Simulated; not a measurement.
# O8Sn2H4K2, PBE: a self-consistent calculation at fixed positions

Program: an electronic-structure code (development build), plane waves with its own PAW datasets. The cell is a known structure type with other elements put in, then strained and with its atoms displaced. It was generated, and needn't be a real material.

## Input

Lengths are in Å, energies in eV and positions fractional. Keys for the starting density, mixing and convergence are left out.

```yaml
crystal:
  lattice:
    - [0.111714, 5.572548, 3.719889]
    - [-0.083822, -5.518395, 3.640088]
    - [5.385314, 0.071864, -3.659191]
  atoms:
    - { symbol: O, position: [0.272738, 0.049638, 0.049447] }
    - { symbol: O, position: [0.987558, 0.217517, 0.942893] }
    - { symbol: O, position: [0.971138, 0.235512, 0.440254] }
    - { symbol: O, position: [0.787848, 0.510871, 0.547633] }
    - { symbol: Sn, position: [0.99787, 0.993896, 0.009875] }
    - { symbol: Sn, position: [0.748103, 0.237774, 0.498848] }
    - { symbol: H, position: [0.294998, 0.916001, 0.912173] }
    - { symbol: H, position: [0.975965, 0.349429, 0.082593] }
    - { symbol: H, position: [0.113343, 0.251374, 0.582242] }
    - { symbol: H, position: [0.666935, 0.521231, 0.399562] }
    - { symbol: K, position: [0.512564, 0.519521, 0.01029] }
    - { symbol: K, position: [0.251765, 0.749263, 0.507487] }
    - { symbol: O, position: [0.975462, 0.029457, 0.224026] }
    - { symbol: O, position: [0.822725, 0.755535, 0.776789] }
    - { symbol: O, position: [0.480297, 0.047544, 0.268962] }
    - { symbol: O, position: [0.784229, 0.234116, 0.725632] }
kpoints:
  mp_grid: { grid: [4, 4, 4], shift: [0.0, 0.5, 0.5] }
magnetization:
  spin_polarized: false
scf:
  occupations: { method: fermi_dirac }
  lower_state_search: "off"
hamiltonian:
  pseudopotentials: { kind: paw }
  xc: pbe
basis:
  ecutwfc: 420
```

## Result

- Free energy: -19670.9691 eV per cell, -1229.4356 eV per atom (its zero depends on the PAW datasets)
- Energy extrapolated to zero smearing: -19670.9041 eV per cell
- Valence electrons: 98
- k-points at the start of the run: 32
- Spin: not polarised

Electrons near each atom are the smooth valence density's integral over a sphere (radii in Å: O 0.95, Sn 1.40, H 0.66, K 1.40). The spheres may overlap, only waves up to 11 Å⁻¹ are summed, and the values aren't ionic charges.

| Atom | Electrons |
|---|---|
| O 1 | 6.03 |
| O 2 | 6.00 |
| O 3 | 6.10 |
| O 4 | 6.08 |
| Sn 5 | 18.39 |
| Sn 6 | 17.77 |
| H 7 | 0.75 |
| H 8 | 0.83 |
| H 9 | 0.86 |
| H 10 | 0.78 |
| K 11 | 7.82 |
| K 12 | 7.82 |
| O 13 | 6.53 |
| O 14 | 6.32 |
| O 15 | 6.04 |
| O 16 | 6.37 |

Long-wave Fourier components of the smooth valence density, as its integral over the cell times exp(-iG·r), in electrons:

| h k l | d, Å | Re | Im |
|---|---|---|---|
| 1 -1 0 | 5.542 | -0.05 | -0.05 |
| 1 0 0 | 5.419 | 19.8 | 16.5 |
| 0 0 1 | 5.397 | 0.40 | -1.08 |
| 0 1 -1 | 5.336 | 19.0 | 18.0 |
| 1 0 -1 | 5.299 | 16.4 | -18.8 |
| 0 1 0 | 5.274 | 17.5 | -18.6 |
| 1 -1 1 | 3.938 | 36.1 | -2.42 |
| 1 -1 -1 | 3.799 | 35.3 | 1.02 |
| 1 1 -1 | 3.680 | 0.45 | -0.92 |
| 2 -1 0 | 3.207 | 11.2 | 9.10 |
| 1 -2 1 | 3.166 | 11.6 | -10.5 |
| 1 0 1 | 3.144 | -6.63 | -8.64 |
| 2 -1 -1 | 3.143 | -9.60 | 10.2 |
| 0 1 -2 | 3.116 | -7.09 | -8.35 |

This state isn't known to be the ground state.
